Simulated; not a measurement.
# Nb2P2S2, PBE0: a self-consistent calculation at fixed positions

Program: an electronic-structure code (development build), plane waves with its own PAW datasets. The cell matches entry 4343765 of the Crystallography Open Database, at 0.986 times its volume per atom.

## Input

Lengths are in Å, energies in eV and positions fractional. Keys for the starting density, mixing and convergence are left out.

```yaml
crystal:
  lattice:
    - [0.0, 0.0, 4.703099]
    - [3.422064, 0.0, 0.0]
    - [1.711032, 5.912467, -2.351549]
  atoms:
    - { symbol: Nb, position: [0.6232, 0.8768, 0.2464], spin: 1.0 }
    - { symbol: Nb, position: [0.3768, 0.1232, 0.7536], spin: 1.0 }
    - { symbol: P, position: [0.235, 0.5, 0.0] }
    - { symbol: P, position: [0.765, 0.5, 0.0] }
    - { symbol: S, position: [0.212, 0.788, 0.424] }
    - { symbol: S, position: [0.788, 0.212, 0.576] }
kpoints:
  mp_grid: { grid: [3, 3, 2], shift: [0, 0, 0] }
magnetization:
  spin_polarized: true
scf:
  occupations: { method: fermi_dirac }
hamiltonian:
  pseudopotentials: { kind: paw }
  xc: pbe0
basis:
  ecutwfc: 420
```

## Result

The hybrid ran on the mesh above. Its free energy and density were then corrected to a 4×6×3 mesh, by adding the change that a PBE run showed between the two meshes.

- Free energy: -12431.5976 eV per cell, -2071.9329 eV per atom (its zero depends on the PAW datasets)
- Valence electrons: 48
- k-points at the start of the run: 10
- Spin: collinear
- Total spin moment of the cell: about 0.2 μB

Electrons near each atom are the smooth valence density's integral over a sphere (radii in Å: Nb 1.40, P 1.39, S 1.32). The spheres may overlap, only waves up to 11 Å⁻¹ are summed, and the values aren't ionic charges. The spin moments are the program's own, from other spheres that don't overlap.

| Atom | Electrons | Spin moment, μB |
|---|---|---|
| Nb 1 | 11.45 | 0.06 |
| Nb 2 | 11.45 | 0.06 |
| P 3 | 4.98 | 0.00 |
| P 4 | 4.98 | 0.00 |
| S 5 | 5.50 | 0.02 |
| S 6 | 5.50 | 0.02 |

Long-wave Fourier components of the smooth valence density, as its integral over the cell times exp(-iG·r), in electrons:

| h k l | d, Å | Re | Im |
|---|---|---|---|
| 0 0 1 | 5.912 | -0.46 | 0.00 |
| 1 0 0 | 4.370 | -10.8 | 0.00 |
| 1 0 -1 | 4.370 | -10.8 | 0.00 |
| 0 1 0 | 3.287 | 7.80 | 0.00 |
| 0 1 1 | 3.287 | 7.81 | 0.00 |
| 1 0 1 | 3.021 | 5.89 | 0.00 |
| 1 0 -2 | 3.021 | 5.89 | 0.00 |
| 0 0 2 | 2.956 | -6.77 | 0.00 |
| 1 1 0 | 2.767 | -7.97 | 0.00 |
| 1 -1 -1 | 2.767 | -7.98 | 0.00 |
| 0 1 2 | 2.584 | -12.3 | 0.00 |
| 0 1 -1 | 2.584 | -12.3 | 0.00 |
| 1 1 -1 | 2.506 | -3.65 | 0.00 |
| 1 -1 -2 | 2.506 | -3.65 | 0.00 |

This state isn't known to be the ground state.
